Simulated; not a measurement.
# Bi4Ce2Au2Zn, revPBE: a self-consistent calculation at fixed positions

Program: an electronic-structure code (development build), plane waves with its own PAW datasets. The cell is a crystal's, with a point defect. It was generated, and needn't be a real material.

## Input

Lengths are in Å, energies in eV and positions fractional. Keys for the starting density, mixing and convergence are left out.

```yaml
crystal:
  lattice:
    - [4.729397, 0.016372, -0.104885]
    - [0.016372, 4.665134, 0.086379]
    - [-0.225212, 0.185475, 9.97074]
  atoms:
    - { symbol: Bi, position: [0.265685, 0.264288, 0.813323] }
    - { symbol: Bi, position: [0.724292, 0.73735, 0.178573] }
    - { symbol: Ce, position: [0.74092, 0.762384, 0.7634] }
    - { symbol: Ce, position: [0.228129, 0.251876, 0.228607] }
    - { symbol: Bi, position: [0.753026, 0.267772, 0.496264] }
    - { symbol: Bi, position: [0.240775, 0.739539, 0.50318] }
    - { symbol: Au, position: [0.751688, 0.241043, 0.00288] }
    - { symbol: Au, position: [0.258478, 0.754399, 0.007881] }
    - { symbol: Zn, position: [0.86366, 0.792392, 0.386407] }
kpoints:
  mp_grid: { grid: [4, 4, 2], shift: [0.0, 0.0, 0.0] }
magnetization:
  spin_polarized: false
scf:
  occupations: { method: fermi_dirac }
  lower_state_search: "off"
hamiltonian:
  pseudopotentials: { kind: paw }
  xc: revpbe
basis:
  ecutwfc: 420
```

## Result

- Free energy: -92436.2263 eV per cell, -10270.6918 eV per atom (its zero depends on the PAW datasets)
- Energy extrapolated to zero smearing: -92435.9669 eV per cell
- Valence electrons: 134
- k-points at the start of the run: 20
- Spin: not polarised

Electrons near each atom are the smooth valence density's integral over a sphere (radii in Å: Bi 1.40, Ce 1.40, Au 1.40, Zn 1.40). The spheres may overlap, only waves up to 11 Å⁻¹ are summed, and the values aren't ionic charges.

| Atom | Electrons |
|---|---|
| Bi 1 | 12.90 |
| Bi 2 | 13.24 |
| Ce 3 | 9.31 |
| Ce 4 | 9.36 |
| Bi 5 | 13.01 |
| Bi 6 | 13.24 |
| Au 7 | 17.88 |
| Au 8 | 17.89 |
| Zn 9 | 12.53 |

Long-wave Fourier components of the smooth valence density, as its integral over the cell times exp(-iG·r), in electrons:

| h k l | d, Å | Re | Im |
|---|---|---|---|
| 0 0 1 | 9.958 | 13.4 | -8.46 |
| 0 0 2 | 4.979 | 24.9 | 6.60 |
| 1 0 0 | 4.726 | 4.60 | 7.65 |
| 0 1 0 | 4.663 | 0.60 | 9.78 |
| 1 0 -1 | 4.346 | -17.3 | -0.47 |
| 0 1 1 | 4.285 | 11.8 | -8.30 |
| 1 0 1 | 4.197 | 2.64 | -10.4 |
| 0 1 -1 | 4.163 | -10.9 | -5.83 |
| 1 0 -2 | 3.507 | -0.58 | -4.56 |
| 0 1 2 | 3.469 | 4.54 | 4.19 |
| 1 0 2 | 3.353 | 4.54 | 7.67 |
| 0 1 -2 | 3.342 | -3.34 | -0.53 |
| 1 1 0 | 3.333 | 10.3 | 5.86 |
| 0 0 3 | 3.319 | -7.49 | -11.7 |

This state isn't known to be the ground state.
